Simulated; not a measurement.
# Cs2Co2Br6, r2SCAN: a self-consistent calculation at fixed positions

Program: an electronic-structure code (development build), plane waves with its own PAW datasets. The cell is a known structure type with other elements put in, at an estimated volume. It was generated, and needn't be a real material.

## Input

Lengths are in Å, energies in eV and positions fractional. Keys for the starting density, mixing and convergence are left out.

```yaml
crystal:
  lattice:
    - [7.557382, 0.0, 0.0]
    - [-3.778691, 6.544887, 0.0]
    - [0.0, 0.0, 6.329212]
  atoms:
    - { symbol: Cs, position: [0.3333, 0.6667, 0.75] }
    - { symbol: Cs, position: [0.6666, 0.3333, 0.25] }
    - { symbol: Co, position: [0.0, 0.0, 0.0] }
    - { symbol: Co, position: [0.0, 0.0, 0.5] }
    - { symbol: Br, position: [0.1545, 0.8455, 0.25] }
    - { symbol: Br, position: [0.309, 0.1545, 0.75] }
    - { symbol: Br, position: [0.1545, 0.309, 0.25] }
    - { symbol: Br, position: [0.8455, 0.1545, 0.75] }
    - { symbol: Br, position: [0.691, 0.8455, 0.25] }
    - { symbol: Br, position: [0.8455, 0.691, 0.75] }
kpoints:
  mp_grid: { grid: [3, 3, 3], shift: [0.0, 0.0, 0.0] }
magnetization:
  spin_polarized: false
scf:
  occupations: { method: gaussian, width: 0.0852 }
  lower_state_search: "off"
hamiltonian:
  pseudopotentials: { kind: paw }
  xc: r2scan
basis:
  ecutwfc: 500
```

## Result

- Free energy: -38401.8350 eV per cell, -3840.1835 eV per atom (its zero depends on the PAW datasets)
- Energy extrapolated to zero smearing: -38401.8014 eV per cell
- Valence electrons: 94
- k-points at the start of the run: 8
- Spin: not polarised

Electrons near each atom are the smooth valence density's integral over a sphere (radii in Å: Cs 1.40, Co 1.39, Br 1.40). The spheres may overlap, only waves up to 11 Å⁻¹ are summed, and the values aren't ionic charges.

| Atom | Electrons |
|---|---|
| Cs 1 | 6.68 |
| Cs 2 | 6.68 |
| Co 3 | 16.27 |
| Co 4 | 16.27 |
| Br 5 | 6.12 |
| Br 6 | 6.12 |
| Br 7 | 6.12 |
| Br 8 | 6.12 |
| Br 9 | 6.12 |
| Br 10 | 6.12 |

Long-wave Fourier components of the smooth valence density, as its integral over the cell times exp(-iG·r), in electrons:

| h k l | d, Å | Re | Im |
|---|---|---|---|
| 0 1 0 | 6.545 | 33.6 | 0.00 |
| 1 0 0 | 6.545 | 33.6 | 0.00 |
| 1 -1 0 | 6.545 | 33.6 | 0.00 |
| 0 1 1 | 4.550 | -2.31 | 0.00 |
| 0 1 -1 | 4.550 | 2.31 | 0.00 |
| 1 0 1 | 4.550 | 2.31 | 0.00 |
| 1 0 -1 | 4.550 | -2.31 | 0.00 |
| 1 -1 1 | 4.550 | -2.31 | 0.00 |
| 1 -1 -1 | 4.550 | 2.31 | 0.00 |
| 1 1 0 | 3.779 | 28.4 | 0.00 |
| 1 -2 0 | 3.779 | 28.4 | 0.00 |
| 2 -1 0 | 3.779 | 28.4 | 0.01 |
| 0 2 0 | 3.272 | 12.8 | 0.00 |
| 2 0 0 | 3.272 | 12.8 | 0.00 |

This state isn't known to be the ground state.
